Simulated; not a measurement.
# Ge2H2Sn2Ba2O, a composed functional: a self-consistent calculation at fixed positions

Program: an electronic-structure code (development build), plane waves with its own PAW datasets. The cell is a crystal's, with a point defect. It was generated, and needn't be a real material.

## Input

Lengths are in Å, energies in eV and positions fractional. Keys for the starting density, mixing and convergence are left out.

```yaml
crystal:
  lattice:
    - [6.779262, 3.918429, 0.02429]
    - [-2.268628, 3.933799, -0.010046]
    - [0.020288, -0.001995, 5.348928]
  atoms:
    - { symbol: Ge, position: [0.310456, 0.016545, 0.574411] }
    - { symbol: Ge, position: [0.85886, 0.478147, 0.61516] }
    - { symbol: H, position: [0.32484, 0.991421, 0.930078] }
    - { symbol: H, position: [0.841762, 0.474862, 0.888376] }
    - { symbol: Sn, position: [0.182027, 0.51252, 0.446741] }
    - { symbol: Sn, position: [0.680654, 0.979197, 0.444862] }
    - { symbol: Ba, position: [0.994649, 0.003641, 0.008268] }
    - { symbol: Ba, position: [0.491624, 0.439408, 0.967295] }
    - { symbol: O, position: [0.389398, 0.369281, 0.578667] }
kpoints:
  mp_grid: { grid: [3, 4, 4], shift: [0.0, 0.0, 0.0] }
magnetization:
  spin_polarized: false
scf:
  occupations: { method: fermi_dirac }
  lower_state_search: "off"
hamiltonian:
  pseudopotentials: { kind: paw }
  xc: { exchange: pbe, correlation: lda }
basis:
  ecutwfc: 420
```

## Result

- Free energy: -33457.9063 eV per cell, -3717.5451 eV per atom (its zero depends on the PAW datasets)
- Energy extrapolated to zero smearing: -33457.8598 eV per cell
- Valence electrons: 84
- k-points at the start of the run: 26
- Spin: not polarised

Electrons near each atom are the smooth valence density's integral over a sphere (radii in Å: Ge 1.40, H 0.66, Sn 1.40, Ba 1.40, O 0.95). The spheres may overlap, only waves up to 11 Å⁻¹ are summed, and the values aren't ionic charges.

| Atom | Electrons |
|---|---|
| Ge 1 | 13.75 |
| Ge 2 | 13.25 |
| H 3 | 0.68 |
| H 4 | 0.80 |
| Sn 5 | 12.80 |
| Sn 6 | 12.28 |
| Ba 7 | 7.42 |
| Ba 8 | 7.50 |
| O 9 | 5.99 |

Long-wave Fourier components of the smooth valence density, as its integral over the cell times exp(-iG·r), in electrons:

| h k l | d, Å | Re | Im |
|---|---|---|---|
| 1 0 0 | 7.830 | -1.03 | -5.93 |
| 0 0 1 | 5.349 | -31.7 | 10.5 |
| 0 1 0 | 4.541 | -3.10 | -6.81 |
| 1 0 1 | 4.429 | 2.51 | 5.23 |
| 1 0 -1 | 4.404 | 1.52 | 5.85 |
| 1 1 0 | 3.930 | -10.3 | 4.25 |
| 1 -1 0 | 3.926 | -4.99 | -3.20 |
| 2 0 0 | 3.915 | -12.9 | 10.4 |
| 0 1 -1 | 3.469 | -2.13 | 6.60 |
| 0 1 1 | 3.454 | 6.16 | -3.46 |
| 1 -1 1 | 3.176 | 32.2 | -4.13 |
| 2 0 1 | 3.169 | 7.50 | -3.54 |
| 1 1 -1 | 3.168 | 8.41 | -0.98 |
| 1 1 1 | 3.166 | 34.5 | -6.24 |

This state isn't known to be the ground state.
